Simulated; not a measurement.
# B2Pd9Pr4, r2SCAN: a self-consistent calculation at fixed positions

Program: an electronic-structure code (development build), plane waves with its own PAW datasets. The system is an isolated atom, molecule or cluster in a periodic box.

## Input

Lengths are in Å, energies in eV and positions fractional. Keys for the starting density, mixing and convergence are left out.

```yaml
crystal:
  lattice:
    - [13.107192, 0.0, 0.0]
    - [0.0, 12.900781, 0.0]
    - [0.0, 0.0, 12.77063]
  atoms:
    - { symbol: B, position: [0.423809648, 0.572548182, 0.373628921] }
    - { symbol: Pd, position: [0.288209575, 0.536195123, 0.435484357] }
    - { symbol: Pd, position: [0.442290464, 0.419294458, 0.295805137] }
    - { symbol: B, position: [0.576481026, 0.43537987, 0.62043494] }
    - { symbol: Pr, position: [0.356497913, 0.321291776, 0.50161088] }
    - { symbol: Pd, position: [0.431478436, 0.394295625, 0.704194863] }
    - { symbol: Pd, position: [0.571836418, 0.292820885, 0.554465466] }
    - { symbol: Pd, position: [0.494733233, 0.493265802, 0.491841175] }
    - { symbol: Pd, position: [0.42887741, 0.707179115, 0.444176812] }
    - { symbol: Pr, position: [0.366193547, 0.614032952, 0.64937394] }
    - { symbol: Pd, position: [0.57546458, 0.564202436, 0.694478725] }
    - { symbol: Pd, position: [0.569478333, 0.597975668, 0.309310377] }
    - { symbol: Pr, position: [0.641796863, 0.392112737, 0.362746802] }
    - { symbol: Pd, position: [0.711790425, 0.467203228, 0.571610733] }
    - { symbol: Pr, position: [0.643024108, 0.674803399, 0.510801146] }
kpoints:
  mp_grid: { grid: [1, 1, 1], shift: [0.0, 0.0, 0.0] }
magnetization:
  spin_polarized: false
scf:
  occupations: { method: fermi_dirac }
hamiltonian:
  pseudopotentials: { kind: paw }
  xc: r2scan
basis:
  ecutwfc: 500
```

## Result

- Free energy: -90964.9671 eV per cell, -6064.3311 eV per atom (its zero depends on the PAW datasets)
- Energy extrapolated to zero smearing: -90964.1214 eV per cell
- Valence electrons: 220
- k-points at the start of the run: 1
- Spin: not polarised

Electrons near each atom are the smooth valence density's integral over a sphere (radii in Å: B 1.15, Pd 1.40, Pr 1.40). The spheres may overlap, only waves up to 11 Å⁻¹ are summed, and the values aren't ionic charges.

| Atom | Electrons |
|---|---|
| B 1 | 3.24 |
| Pd 2 | 17.35 |
| Pd 3 | 17.29 |
| B 4 | 3.44 |
| Pr 5 | 10.42 |
| Pd 6 | 17.23 |
| Pd 7 | 17.38 |
| Pd 8 | 17.74 |
| Pd 9 | 17.41 |
| Pr 10 | 10.41 |
| Pd 11 | 17.51 |
| Pd 12 | 17.35 |
| Pr 13 | 10.48 |
| Pd 14 | 17.47 |
| Pr 15 | 10.44 |

Long-wave Fourier components of the smooth valence density, as its integral over the cell times exp(-iG·r), in electrons:

| h k l | d, Å | Re | Im |
|---|---|---|---|
| 1 0 0 | 13.107 | -158 | 1.79 |
| 0 1 0 | 12.901 | -156 | -2.36 |
| 0 0 1 | 12.771 | -148 | 1.26 |
| 1 1 0 | 9.194 | 112 | 0.07 |
| 1 -1 0 | 9.194 | 106 | -4.93 |
| 1 0 1 | 9.147 | 93.3 | -1.27 |
| 1 0 -1 | 9.147 | 108 | -1.77 |
| 0 1 1 | 9.076 | 109 | -0.65 |
| 0 1 -1 | 9.076 | 90.6 | 0.92 |
| 1 1 1 | 7.462 | -72.5 | 0.13 |
| 1 1 -1 | 7.462 | -69.5 | 2.60 |
| 1 -1 1 | 7.462 | -40.2 | 2.25 |
| 1 -1 -1 | 7.462 | -72.3 | 1.47 |
| 2 0 0 | 6.554 | 46.3 | -1.47 |

This state isn't known to be the ground state.
